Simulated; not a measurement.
# Al4F20Mn4, a composed functional: a self-consistent calculation at fixed positions

Program: an electronic-structure code (development build), plane waves with its own PAW datasets. The cell is a slab in vacuum. It was generated, and needn't be a real material.

## Input

Lengths are in Å, energies in eV and positions fractional. Keys for the starting density, mixing and convergence are left out.

```yaml
crystal:
  lattice:
    - [9.522772, 0.0, 0.0]
    - [0.060706, 3.477023, 0.0]
    - [0.0, 0.0, 25.45443149]
  atoms:
    - { symbol: Al, position: [0.770928, 0.931187, 0.35125956] }
    - { symbol: Al, position: [0.729388, 0.385196, 0.54299264] }
    - { symbol: Al, position: [0.229871, 0.440941, 0.38609382] }
    - { symbol: Al, position: [0.24735, 0.875632, 0.55970128] }
    - { symbol: F, position: [0.877167, 0.86447, 0.40419381] }
    - { symbol: F, position: [0.855655, 0.450206, 0.58553597] }
    - { symbol: F, position: [0.118007, 0.430652, 0.33973936] }
    - { symbol: F, position: [0.117031, 0.964822, 0.52423377] }
    - { symbol: F, position: [0.60974, 0.941393, 0.39799679] }
    - { symbol: F, position: [0.58763, 0.466298, 0.57440019] }
    - { symbol: F, position: [0.391844, 0.3847, 0.33393007] }
    - { symbol: F, position: [0.372706, 0.934307, 0.51896184] }
    - { symbol: F, position: [0.735212, 0.368182, 0.34107284] }
    - { symbol: F, position: [0.73509, 0.87725, 0.52713139] }
    - { symbol: F, position: [0.231496, 0.910481, 0.39127316] }
    - { symbol: F, position: [0.2127, 0.435079, 0.5661984] }
    - { symbol: F, position: [0.890349, 0.395494, 0.4803429] }
    - { symbol: F, position: [0.857905, 0.921835, 0.66606993] }
    - { symbol: F, position: [0.093833, 0.346501, 0.4431765] }
    - { symbol: F, position: [0.101057, 0.868123, 0.60899222] }
    - { symbol: F, position: [0.594683, 0.387652, 0.48001718] }
    - { symbol: F, position: [0.593464, 0.919365, 0.65817981] }
    - { symbol: F, position: [0.363722, 0.389874, 0.44047398] }
    - { symbol: F, position: [0.386772, 0.947558, 0.61811331] }
    - { symbol: Mn, position: [0.979125, 0.877776, 0.45991986] }
    - { symbol: Mn, position: [0.962298, 0.384675, 0.64435639] }
    - { symbol: Mn, position: [0.498639, 0.912677, 0.46493137] }
    - { symbol: Mn, position: [0.456365, 0.423067, 0.64441922] }
kpoints:
  mp_grid: { grid: [2, 5, 1], shift: [0.5, 0.0, 0.0] }
magnetization:
  spin_polarized: false
scf:
  occupations: { method: fermi_dirac, width: 0.0671 }
  lower_state_search: "off"
hamiltonian:
  pseudopotentials: { kind: paw }
  xc:
    exchange: { pbe: { weight: 1.0, kappa: 1.191, mu: 0.2235 } }
    correlation: { pbe: { weight: 1.0, beta: 0.0327 } }
efield:
  axis: 3
  dipole_correction: true
basis:
  ecutwfc: 420
```

## Result

- Free energy: -34084.2487 eV per cell, -1217.2946 eV per atom (its zero depends on the PAW datasets)
- Energy extrapolated to zero smearing: -34083.9312 eV per cell
- Valence electrons: 212
- k-points at the start of the run: 5
- Spin: not polarised

Electrons near each atom are the smooth valence density's integral over a sphere (radii in Å: Al 1.40, F 0.96, Mn 1.40). The spheres may overlap, only waves up to 11 Å⁻¹ are summed, and the values aren't ionic charges.

| Atom | Electrons |
|---|---|
| Al 1 | 4.19 |
| Al 2 | 5.46 |
| Al 3 | 5.24 |
| Al 4 | 6.83 |
| F 5 | 6.89 |
| F 6 | 6.88 |
| F 7 | 6.82 |
| F 8 | 6.89 |
| F 9 | 6.73 |
| F 10 | 6.84 |
| F 11 | 6.63 |
| F 12 | 6.90 |
| F 13 | 6.83 |
| F 14 | 6.86 |
| F 15 | 6.88 |
| F 16 | 6.90 |
| F 17 | 6.75 |
| F 18 | 6.65 |
| F 19 | 6.75 |
| F 20 | 6.75 |
| F 21 | 6.77 |
| F 22 | 6.64 |
| F 23 | 6.74 |
| F 24 | 6.78 |
| Mn 25 | 15.14 |
| Mn 26 | 14.38 |
| Mn 27 | 14.73 |
| Mn 28 | 14.25 |

Long-wave Fourier components of the smooth valence density, as its integral over the cell times exp(-iG·r), in electrons:

| h k l | d, Å | Re | Im |
|---|---|---|---|
| 0 0 1 | 25.454 | -169 | 10.6 |
| 0 0 2 | 12.727 | 70.6 | -10.8 |
| 1 0 0 | 9.521 | -0.94 | 0.51 |
| 1 0 1 | 8.918 | -5.91 | -0.21 |
| 1 0 -1 | 8.918 | 6.20 | 1.90 |
| 0 0 3 | 8.485 | 13.3 | -2.36 |
| 1 0 2 | 7.624 | 5.84 | -0.54 |
| 1 0 -2 | 7.624 | -3.38 | -4.87 |
| 0 0 4 | 6.364 | -36.3 | 21.8 |
| 1 0 3 | 6.335 | 2.20 | -1.59 |
| 1 0 -3 | 6.335 | -4.50 | 3.86 |
| 1 0 4 | 5.291 | -10.6 | 6.59 |
| 1 0 -4 | 5.291 | 7.95 | 2.51 |
| 0 0 5 | 5.091 | 7.28 | -35.6 |

This state isn't known to be the ground state.
